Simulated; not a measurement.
# P8Cr4, PBE: a self-consistent calculation at fixed positions

Program: an electronic-structure code (development build), plane waves with its own PAW datasets. The cell is strained, with displaced atoms. It was generated, and needn't be a real material.

## Input

Lengths are in Å, energies in eV and positions fractional. Keys for the starting density, mixing and convergence are left out.

```yaml
crystal:
  lattice:
    - [-0.012402, 6.326039, -0.056687]
    - [4.178451, -1.589903, 0.003017]
    - [-0.611128, 1.640495, -6.31659]
  atoms:
    - { symbol: P, position: [0.299923, 0.79368, 0.602148] }
    - { symbol: P, position: [0.802069, 0.808466, 0.604814] }
    - { symbol: P, position: [0.199406, 0.191225, 0.387744] }
    - { symbol: P, position: [0.701184, 0.188264, 0.398443] }
    - { symbol: P, position: [0.076507, 0.272768, 0.975291] }
    - { symbol: P, position: [0.570155, 0.246899, 0.969352] }
    - { symbol: P, position: [0.425891, 0.747134, 0.0289] }
    - { symbol: P, position: [0.928092, 0.743181, 0.028765] }
    - { symbol: Cr, position: [0.417488, 0.397876, 0.713726] }
    - { symbol: Cr, position: [0.9177, 0.376465, 0.702066] }
    - { symbol: Cr, position: [0.076257, 0.610154, 0.295255] }
    - { symbol: Cr, position: [0.579833, 0.605182, 0.299053] }
kpoints:
  mp_grid: { grid: [3, 4, 3], shift: [0.5, 0.0, 0.5] }
magnetization:
  spin_polarized: false
scf:
  occupations: { method: fermi_dirac }
  lower_state_search: "off"
hamiltonian:
  pseudopotentials: { kind: paw }
  xc: pbe
basis:
  ecutwfc: 420
```

## Result

- Free energy: -19561.0787 eV per cell, -1630.0899 eV per atom (its zero depends on the PAW datasets)
- Energy extrapolated to zero smearing: -19560.9977 eV per cell
- Valence electrons: 96
- k-points at the start of the run: 19
- Spin: not polarised

Electrons near each atom are the smooth valence density's integral over a sphere (radii in Å: P 1.39, Cr 1.40). The spheres may overlap, only waves up to 11 Å⁻¹ are summed, and the values aren't ionic charges.

| Atom | Electrons |
|---|---|
| P 1 | 4.62 |
| P 2 | 4.64 |
| P 3 | 4.61 |
| P 4 | 4.62 |
| P 5 | 4.87 |
| P 6 | 4.85 |
| P 7 | 4.89 |
| P 8 | 4.77 |
| Cr 9 | 13.82 |
| Cr 10 | 13.81 |
| Cr 11 | 13.87 |
| Cr 12 | 13.78 |

Long-wave Fourier components of the smooth valence density, as the integral over the cell of the density times exp(-iG·r), in electrons:

| h k l | d, Å | Re | Im |
|---|---|---|---|
| 0 0 1 | 6.303 | -10.9 | 0.03 |
| 1 0 0 | 5.773 | 0.18 | 0.05 |
| 1 0 1 | 4.797 | -0.48 | -1.41 |
| 0 1 0 | 4.157 | -31.0 | -0.39 |
| 1 -1 0 | 4.064 | -0.02 | 1.31 |
| 1 -1 1 | 3.867 | -1.80 | -0.26 |
| 1 0 -1 | 3.866 | -0.62 | -0.28 |
| 0 1 -1 | 3.630 | -16.1 | -0.47 |
| 0 1 1 | 3.330 | 26.9 | -0.22 |
| 0 0 2 | 3.152 | -23.9 | 1.06 |
| 1 -1 -1 | 3.093 | 1.93 | -0.74 |
| 1 0 2 | 3.053 | 0.56 | -1.08 |
| 1 1 0 | 2.946 | 1.05 | -0.08 |
| 2 -1 1 | 2.913 | 19.7 | 0.07 |

This state isn't known to be the ground state. Spin polarisation was switched off, and a magnetic state may lie much lower.
